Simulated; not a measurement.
# S4Na6Au2, PBE: a self-consistent calculation at fixed positions

Program: an electronic-structure code (development build), plane waves with its own PAW datasets. The cell is strained, with displaced atoms. It was generated, and needn't be a real material.

## Input

Lengths are in Å, energies in eV and positions fractional. Keys for the starting density, mixing and convergence are left out.

```yaml
crystal:
  lattice:
    - [3.876546, 2.237432, 5.685298]
    - [-3.867813, 2.254278, 5.672637]
    - [0.018956, -4.483071, 5.675547]
  atoms:
    - { symbol: S, position: [0.138747, 0.142071, 0.125986] }
    - { symbol: S, position: [0.36471, 0.359622, 0.365697] }
    - { symbol: S, position: [0.871782, 0.859251, 0.864804] }
    - { symbol: S, position: [0.648663, 0.632032, 0.643619] }
    - { symbol: Na, position: [0.963592, 0.53328, 0.253321] }
    - { symbol: Na, position: [0.242686, 0.966716, 0.531829] }
    - { symbol: Na, position: [0.532538, 0.250934, 0.972614] }
    - { symbol: Na, position: [0.033826, 0.471871, 0.74598] }
    - { symbol: Na, position: [0.75912, 0.02057, 0.466347] }
    - { symbol: Na, position: [0.479852, 0.745082, 0.034961] }
    - { symbol: Au, position: [0.998647, 0.008308, 0.991545] }
    - { symbol: Au, position: [0.51277, 0.494438, 0.49352] }
kpoints:
  mp_grid: { grid: [3, 3, 3], shift: [0.5, 0.0, 0.5] }
magnetization:
  spin_polarized: false
scf:
  occupations: { method: fermi_dirac }
  lower_state_search: "off"
hamiltonian:
  pseudopotentials: { kind: paw }
  xc: pbe
basis:
  ecutwfc: 420
```

## Result

- Free energy: -38836.3469 eV per cell, -3236.3622 eV per atom (its zero depends on the PAW datasets)
- Energy extrapolated to zero smearing: -38836.3469 eV per cell
- Valence electrons: 116
- k-points at the start of the run: 14
- Spin: not polarised

Electrons near each atom are the smooth valence density's integral over a sphere (radii in Å: S 1.32, Na 1.40, Au 1.40). The spheres may overlap, only waves up to 11 Å⁻¹ are summed, and the values aren't ionic charges.

| Atom | Electrons |
|---|---|
| S 1 | 5.36 |
| S 2 | 5.35 |
| S 3 | 5.40 |
| S 4 | 5.32 |
| Na 5 | 8.25 |
| Na 6 | 8.23 |
| Na 7 | 8.24 |
| Na 8 | 8.26 |
| Na 9 | 8.24 |
| Na 10 | 8.24 |
| Au 11 | 18.00 |
| Au 12 | 17.91 |

Long-wave Fourier components of the smooth valence density, as the integral over the cell of the density times exp(-iG·r), in electrons:

| h k l | d, Å | Re | Im |
|---|---|---|---|
| 0 0 1 | 6.256 | 0.06 | 0.14 |
| 0 1 0 | 6.250 | -0.52 | -0.79 |
| 1 0 0 | 6.242 | 1.15 | 2.30 |
| 1 1 1 | 5.678 | -0.12 | -0.10 |
| 1 0 1 | 5.284 | 19.3 | 1.50 |
| 1 1 0 | 5.282 | 19.6 | -1.19 |
| 0 1 1 | 5.257 | 19.7 | 0.40 |
| 0 1 -1 | 3.889 | 24.1 | -1.94 |
| 1 0 -1 | 3.874 | 22.2 | -2.67 |
| 1 -1 0 | 3.872 | 25.8 | -1.62 |
| 2 1 1 | 3.599 | 22.3 | 0.64 |
| 1 1 2 | 3.597 | 22.0 | 1.75 |
| 1 2 1 | 3.594 | 22.4 | -0.66 |
| 1 1 -1 | 3.301 | -0.05 | -0.59 |

This state isn't known to be the ground state.
